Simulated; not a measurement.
# Te2Dy6Fe, r2SCAN: a self-consistent calculation at fixed positions

Program: an electronic-structure code (development build), plane waves with its own PAW datasets. The cell is strained, with displaced atoms. It was generated, and needn't be a real material.

## Input

Lengths are in Å, energies in eV and positions fractional. Keys for the starting density, mixing and convergence are left out.

```yaml
crystal:
  lattice:
    - [8.532867, -0.060964, 0.052711]
    - [-4.31923, 7.341256, -0.27137]
    - [0.025669, -0.137773, 4.103695]
  atoms:
    - { symbol: Te, position: [0.330468, 0.660288, 0.991082] }
    - { symbol: Te, position: [0.679391, 0.332364, 0.989194] }
    - { symbol: Dy, position: [0.595541, 0.007789, 0.486355] }
    - { symbol: Dy, position: [0.406441, 0.400527, 0.516853] }
    - { symbol: Dy, position: [0.992102, 0.596897, 0.483195] }
    - { symbol: Fe, position: [0.998739, 0.994625, 0.517933] }
    - { symbol: Dy, position: [0.243751, 0.99727, 0.017199] }
    - { symbol: Dy, position: [0.744791, 0.746894, 0.001707] }
    - { symbol: Dy, position: [0.990412, 0.234102, 0.98949] }
kpoints:
  mp_grid: { grid: [3, 3, 5], shift: [0.5, 0.0, 0.0] }
magnetization:
  spin_polarized: false
scf:
  occupations: { method: fermi_dirac, width: 0.0101 }
hamiltonian:
  pseudopotentials: { kind: paw }
  xc: r2scan
basis:
  ecutwfc: 500
```

## Result

- Free energy: -82160.3380 eV per cell, -9128.9264 eV per atom (its zero depends on the PAW datasets)
- Energy extrapolated to zero smearing: -82160.3189 eV per cell
- Valence electrons: 168
- k-points at the start of the run: 23
- Spin: not polarised

Electrons near each atom are the smooth valence density's integral over a sphere (radii in Å: Te 1.40, Dy 1.40, Fe 1.40). The spheres may overlap, only waves up to 11 Å⁻¹ are summed, and the values aren't ionic charges.

| Atom | Electrons |
|---|---|
| Te 1 | 14.23 |
| Te 2 | 14.26 |
| Dy 3 | 17.82 |
| Dy 4 | 17.81 |
| Dy 5 | 17.81 |
| Fe 6 | 15.46 |
| Dy 7 | 17.84 |
| Dy 8 | 17.84 |
| Dy 9 | 17.85 |

Long-wave Fourier components of the smooth valence density, as the integral over the cell of the density times exp(-iG·r), in electrons:

| h k l | d, Å | Re | Im |
|---|---|---|---|
| 1 -1 0 | 7.410 | 7.61 | -1.61 |
| 1 0 0 | 7.322 | 8.33 | 2.72 |
| 0 1 0 | 7.298 | 8.50 | -0.55 |
| 2 -1 0 | 4.266 | 2.37 | -4.63 |
| 1 -2 0 | 4.252 | 1.06 | 0.27 |
| 1 1 0 | 4.202 | 5.41 | 0.89 |
| 0 0 1 | 4.097 | 10.2 | 0.90 |
| 2 -2 0 | 3.705 | 13.0 | 1.29 |
| 0 1 -1 | 3.679 | -2.50 | 2.46 |
| 2 0 0 | 3.661 | 10.4 | 1.98 |
| 1 -1 1 | 3.654 | -2.44 | 7.31 |
| 0 2 0 | 3.649 | 11.9 | -3.81 |
| 1 0 -1 | 3.611 | 1.03 | 0.34 |
| 1 0 1 | 3.540 | 1.04 | 0.22 |

This state isn't known to be the ground state. Spin polarisation was switched off, and a magnetic state may lie much lower.
